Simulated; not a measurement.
# Lu7Te2Pd2, r2SCAN: a self-consistent calculation at fixed positions

Program: an electronic-structure code (development build), plane waves with its own PAW datasets. The cell is strained, with displaced atoms. It was generated, and needn't be a real material.

## Input

Lengths are in Å, energies in eV and positions fractional. Keys for the starting density, mixing and convergence are left out.

```yaml
crystal:
  lattice:
    - [-1.997704, 7.867978, 4.896587]
    - [4.007096, -0.004136, 0.011453]
    - [1.981531, 7.875095, -4.914677]
  atoms:
    - { symbol: Lu, position: [0.957413, 0.011534, 0.026587] }
    - { symbol: Te, position: [0.252835, 0.674287, 0.751155] }
    - { symbol: Lu, position: [0.889352, 0.289603, 0.393147] }
    - { symbol: Lu, position: [0.640455, 0.295656, 0.080659] }
    - { symbol: Pd, position: [0.711913, 0.995847, 0.801385] }
    - { symbol: Pd, position: [0.132307, 0.872203, 0.319] }
    - { symbol: Lu, position: [0.317316, 0.58391, 0.0554] }
    - { symbol: Lu, position: [0.94864, 0.649457, 0.684627] }
    - { symbol: Lu, position: [0.274779, 0.334982, 0.460994] }
    - { symbol: Lu, position: [0.545686, 0.333228, 0.718137] }
    - { symbol: Te, position: [0.658736, 0.680222, 0.356115] }
kpoints:
  mp_grid: { grid: [2, 5, 2], shift: [0.0, 0.0, 0.0] }
magnetization:
  spin_polarized: false
scf:
  occupations: { method: fermi_dirac }
  lower_state_search: "off"
hamiltonian:
  pseudopotentials: { kind: paw }
  xc: r2scan
basis:
  ecutwfc: 500
```

## Result

- Free energy: -131175.3047 eV per cell, -11925.0277 eV per atom (its zero depends on the PAW datasets)
- Energy extrapolated to zero smearing: -131175.1694 eV per cell
- Valence electrons: 243
- k-points at the start of the run: 12
- Spin: not polarised

Electrons near each atom are the smooth valence density's integral over a sphere (radii in Å: Lu 1.40, Te 1.40, Pd 1.40). The spheres may overlap, only waves up to 11 Å⁻¹ are summed, and the values aren't ionic charges.

| Atom | Electrons |
|---|---|
| Lu 1 | 22.69 |
| Te 2 | 14.22 |
| Lu 3 | 22.79 |
| Lu 4 | 22.70 |
| Pd 5 | 17.41 |
| Pd 6 | 17.33 |
| Lu 7 | 22.69 |
| Lu 8 | 22.82 |
| Lu 9 | 22.72 |
| Lu 10 | 22.85 |
| Te 11 | 14.27 |

Long-wave Fourier components of the smooth valence density, as its integral over the cell times exp(-iG·r), in electrons:

| h k l | d, Å | Re | Im |
|---|---|---|---|
| 0 0 1 | 8.342 | -0.16 | 4.77 |
| 1 0 0 | 8.325 | 11.5 | 10.5 |
| 1 0 1 | 7.872 | -25.5 | -2.38 |
| 1 0 -1 | 4.911 | -5.10 | 22.4 |
| 1 0 2 | 4.633 | 5.98 | -3.87 |
| 2 0 1 | 4.624 | 1.46 | 12.2 |
| 0 0 2 | 4.171 | -0.34 | 1.24 |
| 2 0 0 | 4.162 | -13.2 | 1.42 |
| 2 0 2 | 3.936 | -10.3 | 7.69 |
| 1 -1 0 | 3.885 | 3.63 | -2.54 |
| 0 1 1 | 3.881 | 8.71 | 2.67 |
| 0 1 0 | 3.718 | -25.0 | -16.3 |
| 1 -1 -1 | 3.703 | -19.1 | 27.5 |
| 1 -1 1 | 3.365 | 10.0 | 1.67 |

This state isn't known to be the ground state.
